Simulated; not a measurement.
# Cu3SbSe4, PBE: a self-consistent calculation at fixed positions

Program: an electronic-structure code (development build), plane waves with its own PAW datasets. The cell is strained, with displaced atoms. It was generated, and needn't be a real material.

## Input

Lengths are in Å, energies in eV and positions fractional. Keys for the starting density, mixing and convergence are left out.

```yaml
crystal:
  lattice:
    - [-0.099724, 5.574199, -0.026006]
    - [5.73675, -0.099724, -0.004581]
    - [2.823077, 2.763147, -5.703081]
  atoms:
    - { symbol: Cu, position: [0.491622, 0.451351, 0.991532] }
    - { symbol: Sb, position: [0.986485, 0.023776, 0.008852] }
    - { symbol: Se, position: [0.661176, 0.621792, 0.239678] }
    - { symbol: Se, position: [0.351387, 0.852656, 0.77169] }
    - { symbol: Se, position: [0.131959, 0.093659, 0.318538] }
    - { symbol: Se, position: [0.849173, 0.393788, 0.690421] }
    - { symbol: Cu, position: [0.777646, 0.260989, 0.462386] }
    - { symbol: Cu, position: [0.255137, 0.802081, 0.475501] }
kpoints:
  mp_grid: { grid: [4, 4, 3], shift: [0.5, 0.5, 0.0] }
magnetization:
  spin_polarized: false
scf:
  occupations: { method: fermi_dirac }
  lower_state_search: "off"
hamiltonian:
  pseudopotentials: { kind: paw }
  xc: pbe
basis:
  ecutwfc: 420
```

## Result

- Free energy: -48235.4220 eV per cell, -6029.4278 eV per atom (its zero depends on the PAW datasets)
- Energy extrapolated to zero smearing: -48235.3741 eV per cell
- Valence electrons: 136
- k-points at the start of the run: 24
- Spin: not polarised

Electrons near each atom are the smooth valence density's integral over a sphere (radii in Å: Cu 1.40, Sb 1.40, Se 1.40). The spheres may overlap, only waves up to 11 Å⁻¹ are summed, and the values aren't ionic charges.

| Atom | Electrons |
|---|---|
| Cu 1 | 18.44 |
| Sb 2 | 13.13 |
| Se 3 | 15.14 |
| Se 4 | 15.05 |
| Se 5 | 15.71 |
| Se 6 | 15.15 |
| Cu 7 | 18.89 |
| Cu 8 | 19.07 |

Long-wave Fourier components of the smooth valence density, as its integral over the cell times exp(-iG·r), in electrons:

| h k l | d, Å | Re | Im |
|---|---|---|---|
| 0 0 1 | 5.688 | -12.5 | -6.27 |
| 0 1 1 | 5.124 | -10.8 | -2.35 |
| 0 1 0 | 5.117 | -1.17 | -3.40 |
| 1 0 1 | 5.022 | -11.5 | -3.97 |
| 1 0 0 | 4.985 | -0.93 | 1.49 |
| 1 -1 0 | 4.068 | -5.77 | -14.4 |
| 1 1 1 | 3.927 | -7.26 | 20.8 |
| 1 -1 1 | 3.317 | 49.2 | -33.8 |
| 1 -1 -1 | 3.300 | 53.5 | 40.4 |
| 1 1 2 | 3.244 | 52.3 | 47.2 |
| 1 1 0 | 3.220 | 54.9 | -48.8 |
| 0 1 2 | 3.166 | 1.79 | 1.58 |
| 0 1 -1 | 3.160 | -7.80 | 5.20 |
| 1 0 2 | 3.148 | 12.8 | -4.44 |

This state isn't known to be the ground state.
